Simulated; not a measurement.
# RbSnF6, r2SCAN: a self-consistent calculation at fixed positions

Program: an electronic-structure code (development build), plane waves with its own PAW datasets. The cell is a known structure type with other elements put in, then strained and with its atoms displaced. It was generated, and needn't be a real material.

## Input

Lengths are in Å, energies in eV and positions fractional. Keys for the starting density, mixing and convergence are left out.

```yaml
crystal:
  lattice:
    - [3.859407, 2.198311, 2.6627]
    - [-3.837752, 2.223989, 2.610346]
    - [0.033065, -4.552696, 2.744569]
  atoms:
    - { symbol: Rb, position: [0.51048, 0.508623, 0.50298] }
    - { symbol: Sn, position: [0.990898, 0.984433, 0.980267] }
    - { symbol: F, position: [0.184191, 0.279813, 0.905707] }
    - { symbol: F, position: [0.924921, 0.222674, 0.280874] }
    - { symbol: F, position: [0.274389, 0.89849, 0.217459] }
    - { symbol: F, position: [0.819316, 0.728982, 0.086374] }
    - { symbol: F, position: [0.076276, 0.78601, 0.726577] }
    - { symbol: F, position: [0.732747, 0.10813, 0.799879] }
kpoints:
  mp_grid: { grid: [4, 4, 4], shift: [0.5, 0.5, 0.0] }
magnetization:
  spin_polarized: false
scf:
  occupations: { method: fermi_dirac }
  lower_state_search: "off"
hamiltonian:
  pseudopotentials: { kind: paw }
  xc: r2scan
basis:
  ecutwfc: 500
```

## Result

- Free energy: -14173.9579 eV per cell, -1771.7447 eV per atom (its zero depends on the PAW datasets)
- Energy extrapolated to zero smearing: -14173.8125 eV per cell
- Valence electrons: 65
- k-points at the start of the run: 32
- Spin: not polarised

Electrons near each atom are the smooth valence density's integral over a sphere (radii in Å: Rb 1.40, Sn 1.40, F 0.96). The spheres may overlap, only waves up to 11 Å⁻¹ are summed, and the values aren't ionic charges.

| Atom | Electrons |
|---|---|
| Rb 1 | 7.43 |
| Sn 2 | 14.90 |
| F 3 | 6.75 |
| F 4 | 6.66 |
| F 5 | 6.68 |
| F 6 | 6.90 |
| F 7 | 6.88 |
| F 8 | 6.81 |

Long-wave Fourier components of the smooth valence density, as its integral over the cell times exp(-iG·r), in electrons:

| h k l | d, Å | Re | Im |
|---|---|---|---|
| 0 0 1 | 5.252 | 16.4 | 1.65 |
| 1 0 0 | 5.117 | 19.6 | 0.99 |
| 0 1 0 | 5.075 | 15.1 | 1.20 |
| 0 1 -1 | 3.900 | 13.5 | -0.25 |
| 1 0 -1 | 3.879 | 17.1 | -0.61 |
| 1 -1 0 | 3.848 | 13.0 | -0.38 |
| 1 0 1 | 3.483 | 15.4 | 2.19 |
| 0 1 1 | 3.441 | 15.7 | 1.50 |
| 1 1 0 | 3.400 | 15.4 | 0.80 |
| 1 -1 1 | 3.125 | 9.93 | 1.51 |
| 1 -1 -1 | 3.084 | 10.4 | -1.60 |
| 1 1 -1 | 3.079 | 11.4 | 1.38 |
| 1 1 1 | 2.671 | -19.5 | 3.88 |
| 0 0 2 | 2.626 | -3.57 | 3.23 |

This state isn't known to be the ground state.
